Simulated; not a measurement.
# TeTi2Br6, PBE: a self-consistent calculation at fixed positions

Program: an electronic-structure code (development build), plane waves with its own PAW datasets. The cell is a known structure type with other elements put in, at an estimated volume. It was generated, and needn't be a real material.

## Input

Lengths are in Å, energies in eV and positions fractional. Keys for the starting density, mixing and convergence are left out.

```yaml
crystal:
  lattice:
    - [0.0, 4.968062, 4.968062]
    - [4.968062, 0.0, 4.968062]
    - [4.968062, 4.968062, 0.0]
  atoms:
    - { symbol: Te, position: [0.0, 0.0, 0.0] }
    - { symbol: Ti, position: [0.25, 0.25, 0.25] }
    - { symbol: Ti, position: [0.75, 0.75, 0.75] }
    - { symbol: Br, position: [0.755, 0.245, 0.245] }
    - { symbol: Br, position: [0.245, 0.755, 0.245] }
    - { symbol: Br, position: [0.245, 0.755, 0.755] }
    - { symbol: Br, position: [0.755, 0.245, 0.755] }
    - { symbol: Br, position: [0.245, 0.245, 0.755] }
    - { symbol: Br, position: [0.755, 0.755, 0.245] }
kpoints:
  mp_grid: { grid: [3, 3, 3], shift: [0.0, 0.0, 0.0] }
magnetization:
  spin_polarized: false
scf:
  occupations: { method: gaussian, width: 0.0826 }
  lower_state_search: "off"
hamiltonian:
  pseudopotentials: { kind: paw }
  xc: pbe
basis:
  ecutwfc: 420
```

## Result

- Free energy: -28671.4530 eV per cell, -3185.7170 eV per atom (its zero depends on the PAW datasets)
- Energy extrapolated to zero smearing: -28671.4077 eV per cell
- Valence electrons: 82
- k-points at the start of the run: 4
- Spin: not polarised

Electrons near each atom are the smooth valence density's integral over a sphere (radii in Å: Te 1.40, Ti 1.40, Br 1.40). The spheres may overlap, only waves up to 11 Å⁻¹ are summed, and the values aren't ionic charges.

| Atom | Electrons |
|---|---|
| Te 1 | 14.53 |
| Ti 2 | 10.35 |
| Ti 3 | 10.35 |
| Br 4 | 6.18 |
| Br 5 | 6.18 |
| Br 6 | 6.18 |
| Br 7 | 6.18 |
| Br 8 | 6.18 |
| Br 9 | 6.18 |

Long-wave Fourier components of the smooth valence density, as its integral over the cell times exp(-iG·r), in electrons:

| h k l | d, Å | Re | Im |
|---|---|---|---|
| 0 0 1 | 5.737 | 14.3 | 0.00 |
| 0 1 0 | 5.737 | 14.3 | 0.00 |
| 1 0 0 | 5.737 | 14.3 | 0.00 |
| 1 1 1 | 5.737 | 14.3 | 0.00 |
| 0 1 1 | 4.968 | 3.55 | 0.00 |
| 1 0 1 | 4.968 | 3.55 | 0.00 |
| 1 1 0 | 4.968 | 3.55 | 0.00 |
| 0 1 -1 | 3.513 | 19.2 | 0.00 |
| 1 0 -1 | 3.513 | 19.2 | 0.00 |
| 1 1 2 | 3.513 | 19.2 | 0.00 |
| 1 2 1 | 3.513 | 19.2 | 0.00 |
| 1 -1 0 | 3.513 | 19.2 | 0.00 |
| 2 1 1 | 3.513 | 19.2 | 0.00 |
| 0 1 2 | 2.996 | 9.06 | 0.00 |

This state isn't known to be the ground state.
